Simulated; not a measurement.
# I11Cs4Ge4, PBE: a self-consistent calculation at fixed positions

Program: an electronic-structure code (development build), plane waves with its own PAW datasets. The cell is a crystal's, with a point defect. It was generated, and needn't be a real material.

## Input

Lengths are in Å, energies in eV and positions fractional. Keys for the starting density, mixing and convergence are left out.

```yaml
crystal:
  lattice:
    - [8.329578, 4.803449, -3.588283]
    - [0.010758, 9.52324, 3.49957]
    - [4.086641, -2.382908, 7.017558]
  atoms:
    - { symbol: I, position: [0.505211, 0.513176, 0.51035] }
    - { symbol: I, position: [0.995929, 0.000627, 0.51956] }
    - { symbol: I, position: [0.778534, 0.740517, 0.9955] }
    - { symbol: I, position: [0.875263, 0.366266, 0.259865] }
    - { symbol: I, position: [0.376479, 0.887879, 0.260886] }
    - { symbol: I, position: [0.618725, 0.125659, 0.750846] }
    - { symbol: I, position: [0.109055, 0.642838, 0.780869] }
    - { symbol: I, position: [0.867547, 0.368977, 0.763601] }
    - { symbol: I, position: [0.363163, 0.899956, 0.745999] }
    - { symbol: I, position: [0.617824, 0.145246, 0.244095] }
    - { symbol: I, position: [0.125256, 0.623429, 0.243899] }
    - { symbol: Cs, position: [0.992869, 0.005735, 0.001938] }
    - { symbol: Cs, position: [0.485911, 0.490165, 0.020566] }
    - { symbol: Cs, position: [0.730464, 0.74806, 0.502912] }
    - { symbol: Cs, position: [0.254513, 0.265407, 0.489203] }
    - { symbol: Ge, position: [0.742178, 0.253633, 0.541079] }
    - { symbol: Ge, position: [0.228853, 0.78897, 0.523694] }
    - { symbol: Ge, position: [0.983312, 0.517538, 0.047385] }
    - { symbol: Ge, position: [0.487565, 0.022859, 0.050659] }
kpoints:
  mp_grid: { grid: [2, 2, 2], shift: [0.0, 0.0, 0.0] }
magnetization:
  spin_polarized: false
scf:
  occupations: { method: fermi_dirac }
  lower_state_search: "off"
hamiltonian:
  pseudopotentials: { kind: paw }
  xc: pbe
basis:
  ecutwfc: 420
```

## Result

- Free energy: -122519.1631 eV per cell, -6448.3770 eV per atom (its zero depends on the PAW datasets)
- Energy extrapolated to zero smearing: -122519.0869 eV per cell
- Valence electrons: 279
- k-points at the start of the run: 8
- Spin: not polarised

Electrons near each atom are the smooth valence density's integral over a sphere (radii in Å: I 1.40, Cs 1.40, Ge 1.40). The spheres may overlap, only waves up to 11 Å⁻¹ are summed, and the values aren't ionic charges.

| Atom | Electrons |
|---|---|
| I 1 | 15.09 |
| I 2 | 15.15 |
| I 3 | 15.13 |
| I 4 | 15.11 |
| I 5 | 15.12 |
| I 6 | 15.11 |
| I 7 | 15.10 |
| I 8 | 15.11 |
| I 9 | 15.09 |
| I 10 | 15.14 |
| I 11 | 15.14 |
| Cs 12 | 6.67 |
| Cs 13 | 6.67 |
| Cs 14 | 6.67 |
| Cs 15 | 6.67 |
| Ge 16 | 12.57 |
| Ge 17 | 12.54 |
| Ge 18 | 12.72 |
| Ge 19 | 12.58 |

Long-wave Fourier components of the smooth valence density, as its integral over the cell times exp(-iG·r), in electrons:

| h k l | d, Å | Re | Im |
|---|---|---|---|
| 1 0 0 | 9.717 | 3.15 | 16.8 |
| 0 1 0 | 9.608 | 4.28 | 11.6 |
| 0 0 1 | 8.455 | -13.1 | -0.83 |
| 1 1 0 | 8.288 | 16.0 | 1.46 |
| 1 0 -1 | 6.505 | 9.62 | 10.3 |
| 0 1 1 | 6.455 | -7.46 | 19.1 |
| 1 0 1 | 6.259 | 2.89 | 16.8 |
| 0 1 -1 | 6.244 | -4.48 | 8.46 |
| 1 -1 0 | 5.946 | -95.1 | -21.0 |
| 1 1 -1 | 5.931 | -66.1 | -2.21 |
| 1 1 1 | 5.906 | -64.6 | 24.4 |
| 2 1 0 | 5.034 | 0.28 | -9.08 |
| 1 2 0 | 4.988 | -0.14 | -18.7 |
| 1 -1 -1 | 4.969 | -20.4 | -9.90 |

This state isn't known to be the ground state.
